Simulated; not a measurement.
# LuB2Co3, PBE: a self-consistent calculation at fixed positions

Program: an electronic-structure code (development build), plane waves with its own PAW datasets. The cell is strained, with displaced atoms. It was generated, and needn't be a real material.

## Input

Lengths are in Å, energies in eV and positions fractional. Keys for the starting density, mixing and convergence are left out.

```yaml
crystal:
  lattice:
    - [5.108982, -0.005291, -0.015253]
    - [-2.559073, 4.433521, -0.003136]
    - [-0.009335, -0.007606, 3.130104]
  atoms:
    - { symbol: Lu, position: [0.964579, 0.945355, 0.971851] }
    - { symbol: B, position: [0.338857, 0.649426, 0.88834] }
    - { symbol: B, position: [0.720903, 0.383202, 0.99308] }
    - { symbol: Co, position: [0.519123, 0.99045, 0.501263] }
    - { symbol: Co, position: [0.492236, 0.476844, 0.508951] }
    - { symbol: Co, position: [0.045994, 0.555566, 0.402322] }
kpoints:
  mp_grid: { grid: [4, 4, 6], shift: [0.0, 0.5, 0.5] }
magnetization:
  spin_polarized: false
scf:
  occupations: { method: methfessel_paxton, width: 0.1443 }
  lower_state_search: "off"
hamiltonian:
  pseudopotentials: { kind: paw }
  xc: pbe
basis:
  ecutwfc: 420
```

## Result

- Free energy: -30424.0676 eV per cell, -5070.6779 eV per atom (its zero depends on the PAW datasets)
- Energy extrapolated to zero smearing: -30424.0664 eV per cell
- Valence electrons: 82
- k-points at the start of the run: 48
- Spin: not polarised

Electrons near each atom are the smooth valence density's integral over a sphere (radii in Å: Lu 1.40, B 1.15, Co 1.39). The spheres may overlap, only waves up to 11 Å⁻¹ are summed, and the values aren't ionic charges.

| Atom | Electrons |
|---|---|
| Lu 1 | 23.07 |
| B 2 | 3.15 |
| B 3 | 2.91 |
| Co 4 | 17.02 |
| Co 5 | 17.26 |
| Co 6 | 17.42 |

Long-wave Fourier components of the smooth valence density, as its integral over the cell times exp(-iG·r), in electrons:

| h k l | d, Å | Re | Im |
|---|---|---|---|
| 0 1 0 | 4.431 | 2.90 | 11.1 |
| 1 -1 0 | 4.430 | 4.06 | -1.99 |
| 1 0 0 | 4.422 | 3.41 | 1.70 |
| 0 0 1 | 3.130 | -16.4 | -2.42 |
| 1 0 -1 | 2.564 | 30.2 | 10.5 |
| 0 1 -1 | 2.562 | 21.0 | -5.02 |
| 1 -1 -1 | 2.560 | 24.3 | -12.1 |
| 1 -2 0 | 2.559 | 3.89 | 3.19 |
| 1 1 0 | 2.555 | 5.34 | 17.5 |
| 2 -1 0 | 2.554 | 5.53 | 0.80 |
| 1 -1 1 | 2.553 | 22.9 | 7.26 |
| 0 1 1 | 2.551 | 22.7 | 10.6 |
| 1 0 1 | 2.546 | 26.2 | 0.65 |
| 0 2 0 | 2.215 | 38.7 | 6.31 |

This state isn't known to be the ground state.
